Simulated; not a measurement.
# YbSe, PBE: a self-consistent calculation at fixed positions

Program: an electronic-structure code (development build), plane waves with its own PAW datasets. The cell is a known structure type with other elements put in, then strained and with its atoms displaced. It was generated, and needn't be a real material.

## Input

Lengths are in Å, energies in eV and positions fractional. Keys for the starting density, mixing and convergence are left out.

```yaml
crystal:
  lattice:
    - [0.043922, 2.889548, 2.972648]
    - [2.831542, 0.059102, 2.957468]
    - [2.957342, 3.000168, -0.066698]
  atoms:
    - { symbol: Yb, position: [0.999863, 0.991625, 0.000979] }
    - { symbol: Se, position: [0.522176, 0.469812, 0.512562] }
kpoints:
  mp_grid: { grid: [5, 6, 5], shift: [0.5, 0.5, 0.0] }
magnetization:
  spin_polarized: false
scf:
  occupations: { method: fermi_dirac }
hamiltonian:
  pseudopotentials: { kind: paw }
  xc: pbe
basis:
  ecutwfc: 420
```

## Result

- Free energy: -19267.9253 eV per cell, -9633.9626 eV per atom (its zero depends on the PAW datasets)
- Energy extrapolated to zero smearing: -19267.8964 eV per cell
- Valence electrons: 40
- k-points at the start of the run: 75
- Spin: not polarised

Electrons near each atom are the smooth valence density's integral over a sphere (radii in Å: Yb 1.40, Se 1.40). The spheres may overlap, only waves up to 11 Å⁻¹ are summed, and the values aren't ionic charges.

| Atom | Electrons |
|---|---|
| Yb 1 | 22.07 |
| Se 2 | 15.18 |

Long-wave Fourier components of the smooth valence density, as its integral over the cell times exp(-iG·r), in electrons:

| h k l | d, Å | Re | Im |
|---|---|---|---|
| 0 0 1 | 3.498 | 5.90 | 0.84 |
| 1 1 1 | 3.395 | 5.80 | 1.18 |
| 1 0 0 | 3.323 | 5.89 | 1.64 |
| 0 1 0 | 3.299 | 5.95 | -1.28 |
| 1 1 0 | 2.997 | 27.4 | 1.43 |
| 1 0 1 | 2.911 | 26.6 | -2.41 |
| 0 1 1 | 2.868 | 26.5 | 1.92 |
| 0 1 -1 | 2.105 | 20.5 | 2.91 |
| 1 1 2 | 2.105 | 20.7 | -0.36 |
| 1 0 -1 | 2.101 | 20.7 | -0.40 |
| 2 1 1 | 2.072 | 20.3 | -0.75 |
| 1 2 1 | 2.045 | 20.0 | 2.49 |
| 1 -1 0 | 1.986 | 19.1 | -3.10 |
| 1 1 -1 | 1.828 | 3.81 | -0.27 |

This state isn't known to be the ground state.
